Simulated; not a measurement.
# Li3TiGa4S8, revPBE +U: a self-consistent calculation at fixed positions

Program: an electronic-structure code (development build), plane waves with its own PAW datasets. The cell is a crystal's, with a point defect. It was generated, and needn't be a real material.

## Input

Lengths are in Å, energies in eV and positions fractional. Keys for the starting density, mixing and convergence are left out.

```yaml
crystal:
  lattice:
    - [6.693751, -0.063411, -0.146005]
    - [-0.076572, 7.871108, -0.10315]
    - [-0.139712, -0.081739, 6.14365]
  atoms:
    - { symbol: Li, position: [0.404407, 0.124706, 0.120166], spin: 0.6 }
    - { symbol: Li, position: [0.568773, 0.861567, 0.629608], spin: 0.6 }
    - { symbol: Li, position: [0.074182, 0.628195, 0.629451], spin: 0.6 }
    - { symbol: Ti, position: [0.910267, 0.364019, 0.139688], spin: -0.43 }
    - { symbol: Ga, position: [0.070337, 0.131045, 0.608419], spin: 0.6 }
    - { symbol: Ga, position: [0.92153, 0.869937, 0.104294], spin: 0.6 }
    - { symbol: Ga, position: [0.431731, 0.644688, 0.122379], spin: 0.6 }
    - { symbol: Ga, position: [0.582306, 0.385295, 0.597419], spin: 0.6 }
    - { symbol: S, position: [0.082456, 0.632007, 0.998682], spin: 0.6 }
    - { symbol: S, position: [0.916764, 0.346651, 0.479947], spin: 0.6 }
    - { symbol: S, position: [0.399614, 0.148151, 0.5034], spin: 0.6 }
    - { symbol: S, position: [0.589071, 0.85618, 0.013011], spin: 0.6 }
    - { symbol: S, position: [0.076793, 0.102749, 0.994382], spin: 0.6 }
    - { symbol: S, position: [0.963295, 0.889909, 0.50119], spin: 0.6 }
    - { symbol: S, position: [0.405953, 0.623076, 0.493035], spin: 0.6 }
    - { symbol: S, position: [0.574053, 0.378967, 0.967399], spin: 0.6 }
kpoints:
  mp_grid: { grid: [3, 3, 3], shift: [0.5, 0.0, 0.5] }
magnetization:
  spin_polarized: true
scf:
  occupations: { method: fermi_dirac, width: 0.0328 }
  lower_state_search: "off"
hamiltonian:
  pseudopotentials: { kind: paw }
  xc: revpbe
  hubbard:
    projectors: all-electron-ortho-atomic
    sites: [{ species: Ti, l: d, u_eff: 6.91 }]
basis:
  ecutwfc: 420
```

## Result

- Free energy: -25511.5604 eV per cell, -1594.4725 eV per atom (its zero depends on the PAW datasets)
- Valence electrons: 121
- Spin: collinear
- Total spin moment of the cell: about -2.4 μB

Electrons near each atom are the smooth valence density's integral over a sphere (radii in Å: Li 1.40, Ti 1.40, Ga 1.40, S 1.32). The spheres may overlap, only waves up to 11 Å⁻¹ are summed, and the values aren't ionic charges. The spin moments are the program's own, from other spheres that don't overlap.

| Atom | Electrons | Spin moment, μB |
|---|---|---|
| Li 1 | 2.93 | 0.00 |
| Li 2 | 2.82 | 0.00 |
| Li 3 | 2.99 | 0.00 |
| Ti 4 | 11.06 | -1.32 |
| Ga 5 | 12.56 | -0.02 |
| Ga 6 | 12.31 | -0.02 |
| Ga 7 | 12.31 | -0.01 |
| Ga 8 | 12.27 | -0.05 |
| S 9 | 5.47 | 0.00 |
| S 10 | 5.76 | -0.02 |
| S 11 | 5.43 | -0.02 |
| S 12 | 5.57 | -0.01 |
| S 13 | 5.52 | 0.00 |
| S 14 | 5.52 | -0.01 |
| S 15 | 5.44 | -0.02 |
| S 16 | 5.46 | 0.00 |

Eigenvalues of the Hubbard occupation matrices (spin up; spin down):

- Ti 4 3d: 0.02 0.03 0.06 0.08 0.11; 0.07 0.11 0.15 0.96 0.98

Long-wave Fourier components of the smooth valence density, as its integral over the cell times exp(-iG·r), in electrons:

| h k l | d, Å | Re | Im |
|---|---|---|---|
| 0 1 0 | 7.868 | -4.84 | -4.91 |
| 1 0 0 | 6.688 | 7.83 | 3.42 |
| 0 0 1 | 6.138 | 3.83 | -7.00 |
| 1 -1 0 | 5.147 | 16.5 | 2.20 |
| 1 1 0 | 5.046 | 23.7 | -10.8 |
| 0 1 -1 | 4.904 | -12.6 | 15.5 |
| 0 1 1 | 4.777 | 10.5 | 22.1 |
| 1 0 -1 | 4.627 | 0.70 | 7.99 |
| 1 0 1 | 4.424 | 6.37 | 0.53 |
| 1 1 -1 | 3.999 | -3.65 | 3.35 |
| 1 -1 -1 | 3.977 | -13.5 | 2.49 |
| 0 2 0 | 3.934 | -5.88 | 6.59 |
| 1 -1 1 | 3.911 | 4.81 | 14.4 |
| 1 1 1 | 3.803 | -4.06 | 5.83 |

This state isn't known to be the ground state.
